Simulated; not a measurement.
# I6PdRb2, PBE: a self-consistent calculation at fixed positions

Program: an electronic-structure code (development build), plane waves with its own PAW datasets. The cell matches entry 1526585 of the Crystallography Open Database, at 1.016 times its volume per atom.

## Input

Lengths are in Å, energies in eV and positions fractional. Keys for the starting density, mixing and convergence are left out.

```yaml
crystal:
  lattice:
    - [0.0, 5.622271, 5.622271]
    - [5.622271, 0.0, 5.622271]
    - [5.622271, 5.622271, 0.0]
  atoms:
    - { symbol: I, position: [0.762, 0.238, 0.238] }
    - { symbol: I, position: [0.238, 0.762, 0.238] }
    - { symbol: I, position: [0.238, 0.762, 0.762] }
    - { symbol: I, position: [0.762, 0.238, 0.762] }
    - { symbol: I, position: [0.238, 0.238, 0.762] }
    - { symbol: I, position: [0.762, 0.762, 0.238] }
    - { symbol: Pd, position: [0.0, 0.0, 0.0] }
    - { symbol: Rb, position: [0.25, 0.25, 0.25] }
    - { symbol: Rb, position: [0.75, 0.75, 0.75] }
kpoints:
  mp_grid: { grid: [3, 3, 3], shift: [0.0, 0.0, 0.0] }
magnetization:
  spin_polarized: false
scf:
  occupations: { method: fermi_dirac }
  lower_state_search: "off"
hamiltonian:
  pseudopotentials: { kind: paw }
  xc: pbe
basis:
  ecutwfc: 420
```

## Result

- Free energy: -58591.7636 eV per cell, -6510.1960 eV per atom (its zero depends on the PAW datasets)
- Energy extrapolated to zero smearing: -58591.7243 eV per cell
- Valence electrons: 138
- k-points at the start of the run: 4
- Spin: not polarised

Electrons near each atom are the smooth valence density's integral over a sphere (radii in Å: I 1.40, Pd 1.40, Rb 1.40). The spheres may overlap, only waves up to 11 Å⁻¹ are summed, and the values aren't ionic charges.

| Atom | Electrons |
|---|---|
| I 1 | 15.08 |
| I 2 | 15.08 |
| I 3 | 15.08 |
| I 4 | 15.08 |
| I 5 | 15.08 |
| I 6 | 15.08 |
| Pd 7 | 17.31 |
| Rb 8 | 7.44 |
| Rb 9 | 7.44 |

Long-wave Fourier components of the smooth valence density, as its integral over the cell times exp(-iG·r), in electrons:

| h k l | d, Å | Re | Im |
|---|---|---|---|
| 0 0 1 | 6.492 | 23.0 | 0.00 |
| 0 1 0 | 6.492 | 23.0 | 0.00 |
| 1 0 0 | 6.492 | 23.0 | 0.00 |
| 1 1 1 | 6.492 | 23.0 | 0.00 |
| 0 1 1 | 5.622 | 30.9 | 0.00 |
| 1 0 1 | 5.622 | 30.9 | 0.00 |
| 1 1 0 | 5.622 | 30.9 | 0.00 |
| 0 1 -1 | 3.975 | 0.42 | 0.00 |
| 1 0 -1 | 3.975 | 0.42 | 0.00 |
| 1 1 2 | 3.975 | 0.42 | 0.00 |
| 1 2 1 | 3.975 | 0.42 | 0.00 |
| 1 -1 0 | 3.975 | 0.42 | 0.00 |
| 2 1 1 | 3.975 | 0.42 | 0.00 |
| 0 1 2 | 3.390 | 11.0 | 0.00 |

This state isn't known to be the ground state.
